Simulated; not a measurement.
# Ag2La6S4, r2SCAN: a self-consistent calculation at fixed positions

Program: an electronic-structure code (development build), plane waves with its own PAW datasets. The cell is a known structure type with other elements put in, at an estimated volume. It was generated, and needn't be a real material.

## Input

Lengths are in Å, energies in eV and positions fractional. Keys for the starting density, mixing and convergence are left out.

```yaml
crystal:
  lattice:
    - [0.0, 0.0, 7.533299]
    - [6.969613, 0.0, 0.0]
    - [3.484806, 6.871842, -3.76665]
  atoms:
    - { symbol: Ag, position: [0.0, 0.0, 0.0] }
    - { symbol: Ag, position: [0.5, 0.0, 0.0] }
    - { symbol: La, position: [0.25, 0.5, 0.0] }
    - { symbol: La, position: [0.75, 0.5, 0.0] }
    - { symbol: S, position: [0.1303, 0.138, 0.2606] }
    - { symbol: S, position: [0.8697, 0.862, 0.7394] }
    - { symbol: S, position: [0.3697, 0.3986, 0.7394] }
    - { symbol: S, position: [0.6303, 0.6014, 0.2606] }
    - { symbol: La, position: [0.4797, 0.7703, 0.4594] }
    - { symbol: La, position: [0.0203, 0.2297, 0.5406] }
    - { symbol: La, position: [0.5203, 0.2297, 0.5406] }
    - { symbol: La, position: [0.9797, 0.7703, 0.4594] }
kpoints:
  mp_grid: { grid: [3, 3, 3], shift: [0.0, 0.0, 0.0] }
magnetization:
  spin_polarized: false
scf:
  occupations: { method: fermi_dirac }
  lower_state_search: "off"
hamiltonian:
  pseudopotentials: { kind: paw }
  xc: r2scan
basis:
  ecutwfc: 500
```

## Result

- Free energy: -56432.5269 eV per cell, -4702.7106 eV per atom (its zero depends on the PAW datasets)
- Energy extrapolated to zero smearing: -56432.3472 eV per cell
- Valence electrons: 128
- k-points at the start of the run: 8
- Spin: not polarised

Electrons near each atom are the smooth valence density's integral over a sphere (radii in Å: Ag 1.40, La 1.40, S 1.32). The spheres may overlap, only waves up to 11 Å⁻¹ are summed, and the values aren't ionic charges.

| Atom | Electrons |
|---|---|
| Ag 1 | 17.96 |
| Ag 2 | 17.96 |
| La 3 | 8.15 |
| La 4 | 8.15 |
| S 5 | 5.38 |
| S 6 | 5.38 |
| S 7 | 5.38 |
| S 8 | 5.38 |
| La 9 | 8.22 |
| La 10 | 8.22 |
| La 11 | 8.22 |
| La 12 | 8.22 |

Long-wave Fourier components of the smooth valence density, as its integral over the cell times exp(-iG·r), in electrons:

| h k l | d, Å | Re | Im |
|---|---|---|---|
| 0 0 1 | 6.872 | 17.1 | 0.00 |
| 0 1 0 | 6.216 | 20.4 | 0.00 |
| 0 1 1 | 6.216 | 20.4 | 0.00 |
| 1 1 1 | 4.104 | -15.3 | 0.00 |
| 1 1 -1 | 4.104 | 15.3 | 0.00 |
| 1 -1 0 | 4.104 | 15.3 | 0.00 |
| 1 -1 -2 | 4.104 | -15.3 | 0.00 |
| 0 1 -1 | 3.828 | 11.2 | 0.00 |
| 0 1 2 | 3.828 | 11.2 | 0.00 |
| 2 0 -1 | 3.767 | 10.9 | 0.00 |
| 0 2 1 | 3.485 | 44.5 | 0.00 |
| 0 0 2 | 3.436 | 41.3 | 0.00 |
| 2 0 0 | 3.303 | 34.8 | 0.00 |
| 2 0 -2 | 3.303 | 34.8 | 0.00 |

This state isn't known to be the ground state.
